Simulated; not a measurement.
# Sb2Te2I2, PBE: a self-consistent calculation at fixed positions

Program: an electronic-structure code (development build), plane waves with its own PAW datasets. The cell is strained, with displaced atoms. It was generated, and needn't be a real material.

## Input

Lengths are in Å, energies in eV and positions fractional. Keys for the starting density, mixing and convergence are left out.

```yaml
crystal:
  lattice:
    - [7.6882, -0.00787, 0.032252]
    - [0.426056, 6.020444, 3.961375]
    - [-1.17875, -1.057591, 4.005593]
  atoms:
    - { symbol: Sb, position: [0.71678, 0.528233, 0.633454] }
    - { symbol: Sb, position: [0.230676, 0.505936, 0.348022] }
    - { symbol: Te, position: [0.10019, 0.234272, 0.960803] }
    - { symbol: Te, position: [0.888523, 0.736656, 0.076036] }
    - { symbol: I, position: [0.609147, 0.214574, 0.23462] }
    - { symbol: I, position: [0.369332, 0.798978, 0.747509] }
kpoints:
  mp_grid: { grid: [3, 3, 5], shift: [0.5, 0.5, 0.0] }
magnetization:
  spin_polarized: false
scf:
  occupations: { method: fermi_dirac }
  lower_state_search: "off"
hamiltonian:
  pseudopotentials: { kind: paw }
  xc: pbe
basis:
  ecutwfc: 420
```

## Result

- Free energy: -41955.5742 eV per cell, -6992.5957 eV per atom (its zero depends on the PAW datasets)
- Energy extrapolated to zero smearing: -41955.5720 eV per cell
- Valence electrons: 96
- k-points at the start of the run: 23
- Spin: not polarised

Electrons near each atom are the smooth valence density's integral over a sphere (radii in Å: Sb 1.40, Te 1.40, I 1.40). The spheres may overlap, only waves up to 11 Å⁻¹ are summed, and the values aren't ionic charges.

| Atom | Electrons |
|---|---|
| Sb 1 | 12.83 |
| Sb 2 | 12.89 |
| Te 3 | 13.95 |
| Te 4 | 14.08 |
| I 5 | 15.04 |
| I 6 | 15.05 |

Long-wave Fourier components of the smooth valence density, as its integral over the cell times exp(-iG·r), in electrons:

| h k l | d, Å | Re | Im |
|---|---|---|---|
| 1 0 0 | 7.320 | -0.92 | -0.91 |
| 0 1 0 | 6.832 | -17.9 | 2.41 |
| 1 1 0 | 5.417 | -3.34 | -1.73 |
| 1 -1 0 | 4.658 | -4.69 | -2.62 |
| 0 1 1 | 4.003 | -3.22 | -1.10 |
| 1 0 -1 | 4.002 | 11.2 | 3.43 |
| 0 0 1 | 3.933 | 9.00 | -3.19 |
| 1 -1 -1 | 3.886 | 13.9 | -1.99 |
| 2 0 0 | 3.660 | -12.4 | -5.89 |
| 2 1 0 | 3.449 | -22.3 | -0.94 |
| 0 2 0 | 3.416 | -20.9 | -6.19 |
| 1 2 0 | 3.291 | 7.49 | -3.90 |
| 1 1 1 | 3.228 | 28.2 | 3.23 |
| 2 0 -1 | 3.201 | 28.8 | 4.00 |

This state isn't known to be the ground state.
